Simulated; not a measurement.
# Ba2Zn2S2OP, LDA: a self-consistent calculation at fixed positions

Program: an electronic-structure code (development build), plane waves with its own PAW datasets. The cell is a crystal's, with a point defect. It was generated, and needn't be a real material.

## Input

Lengths are in Å, energies in eV and positions fractional. Keys for the starting density, mixing and convergence are left out.

```yaml
crystal:
  lattice:
    - [4.147391, -0.026814, 0.086148]
    - [2.117195, -6.629148, -0.056879]
    - [-0.133019, -0.095139, -6.235738]
  atoms:
    - { symbol: Ba, position: [0.320173, 0.208491, 0.744495] }
    - { symbol: Ba, position: [0.572472, 0.787848, 0.248279] }
    - { symbol: Zn, position: [0.081107, 0.805432, 0.742043] }
    - { symbol: Zn, position: [0.855895, 0.22119, 0.225977] }
    - { symbol: S, position: [0.683583, 0.608783, 0.695405] }
    - { symbol: S, position: [0.33941, 0.368661, 0.239479] }
    - { symbol: O, position: [0.952414, 0.046658, 0.992321] }
    - { symbol: P, position: [0.971343, 0.006026, 0.488505] }
kpoints:
  mp_grid: { grid: [5, 3, 3], shift: [0.5, 0.5, 0.0] }
magnetization:
  spin_polarized: false
scf:
  occupations: { method: fermi_dirac }
  lower_state_search: "off"
hamiltonian:
  pseudopotentials: { kind: paw }
  xc: lda
total_charge: -1
basis:
  ecutwfc: 420
```

## Result

- Free energy: -21069.7858 eV per cell, -2633.7232 eV per atom (its zero depends on the PAW datasets)
- Energy extrapolated to zero smearing: -21069.7853 eV per cell
- Valence electrons: 68
- k-points at the start of the run: 23
- Spin: not polarised

Electrons near each atom are the smooth valence density's integral over a sphere (radii in Å: Ba 1.40, Zn 1.40, S 1.32, O 0.95, P 1.39). The spheres may overlap, only waves up to 11 Å⁻¹ are summed, and the values aren't ionic charges.

| Atom | Electrons |
|---|---|
| Ba 1 | 7.49 |
| Ba 2 | 7.47 |
| Zn 3 | 11.64 |
| Zn 4 | 12.16 |
| S 5 | 5.34 |
| S 6 | 5.51 |
| O 7 | 5.60 |
| P 8 | 5.26 |

Long-wave Fourier components of the smooth valence density, as its integral over the cell times exp(-iG·r), in electrons:

| h k l | d, Å | Re | Im |
|---|---|---|---|
| 0 1 0 | 6.613 | 11.8 | -2.84 |
| 0 0 1 | 6.229 | 1.04 | -0.18 |
| 0 1 1 | 4.606 | -10.5 | -2.75 |
| 0 1 -1 | 4.466 | 15.8 | -5.81 |
| 1 1 0 | 3.971 | 13.4 | -0.76 |
| 1 0 0 | 3.939 | 11.7 | 2.74 |
| 1 0 -1 | 3.406 | -8.36 | -3.66 |
| 1 1 -1 | 3.397 | 11.4 | 2.42 |
| 0 2 0 | 3.307 | -15.4 | -0.37 |
| 1 1 1 | 3.302 | -4.10 | -2.41 |
| 1 0 1 | 3.257 | 14.2 | 5.99 |
| 0 0 2 | 3.115 | -22.3 | -5.14 |
| 1 2 0 | 3.041 | 7.37 | -0.27 |
| 1 -1 0 | 2.999 | 7.20 | 1.32 |

This state isn't known to be the ground state.
